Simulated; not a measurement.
# SbF6Na, LDA with spin-orbit coupling: a self-consistent calculation at fixed positions

Program: an electronic-structure code (development build), plane waves with its own PAW datasets. The cell is strained, with displaced atoms. It was generated, and needn't be a real material.

## Input

Lengths are in Å, energies in eV and positions fractional. Keys for the starting density, mixing and convergence are left out.

```yaml
crystal:
  lattice:
    - [0.034722, 4.182668, 3.995845]
    - [4.22769, -0.061108, 4.091675]
    - [4.221539, 4.272348, -0.054958]
  atoms:
    - { symbol: Sb, position: [0.007344, 0.997328, 0.99318] }
    - { symbol: F, position: [0.766033, 0.21897, 0.225642] }
    - { symbol: F, position: [0.213228, 0.786854, 0.233815] }
    - { symbol: F, position: [0.202247, 0.77487, 0.788949] }
    - { symbol: F, position: [0.799098, 0.199296, 0.773655] }
    - { symbol: F, position: [0.214702, 0.223023, 0.770408] }
    - { symbol: F, position: [0.77231, 0.792882, 0.22084] }
    - { symbol: Na, position: [0.492166, 0.500203, 0.505685] }
kpoints:
  mp_grid: { grid: [4, 4, 4], shift: [0.0, 0.0, 0.0] }
magnetization:
  noncollinear: true
  spin_orbit: true
scf:
  occupations: { method: gaussian, width: 0.0802 }
hamiltonian:
  pseudopotentials: { kind: paw_fr }
  xc: lda
basis:
  ecutwfc: 420
```

## Result

- Free energy: -12569.4178 eV per cell, -1571.1772 eV per atom (its zero depends on the PAW datasets)
- Energy extrapolated to zero smearing: -12569.4178 eV per cell
- Valence electrons: 66
- k-points at the start of the run: 36
- Spin: spinor wavefunctions, with every site's spin moment under 0.01 μB

Electrons near each atom are the smooth valence density's integral over a sphere (radii in Å: Sb 1.40, F 0.96, Na 1.40). The spheres may overlap, only waves up to 11 Å⁻¹ are summed, and the values aren't ionic charges.

| Atom | Electrons |
|---|---|
| Sb 1 | 15.26 |
| F 2 | 6.72 |
| F 3 | 6.72 |
| F 4 | 6.79 |
| F 5 | 6.78 |
| F 6 | 6.81 |
| F 7 | 6.80 |
| Na 8 | 8.28 |

Long-wave Fourier components of the smooth valence density, as its integral over the cell times exp(-iG·r), in electrons:

| h k l | d, Å | Re | Im |
|---|---|---|---|
| 0 1 0 | 4.886 | 12.3 | 0.24 |
| 0 0 1 | 4.875 | 9.89 | 0.60 |
| 1 1 1 | 4.790 | 10.6 | 0.24 |
| 1 0 0 | 4.737 | 11.9 | -0.61 |
| 1 0 1 | 4.256 | 31.5 | 2.33 |
| 0 1 1 | 4.207 | 31.1 | 0.63 |
| 1 1 0 | 4.069 | 31.1 | 1.69 |
| 1 1 2 | 3.002 | 5.35 | 1.01 |
| 0 1 -1 | 2.996 | 5.98 | 0.82 |
| 1 -1 0 | 2.982 | 6.68 | 0.74 |
| 1 2 1 | 2.940 | 6.00 | -0.03 |
| 1 0 -1 | 2.910 | 5.65 | -1.93 |
| 2 1 1 | 2.889 | 5.88 | 1.97 |
| 1 0 2 | 2.582 | -0.22 | 1.03 |

This state isn't known to be the ground state.
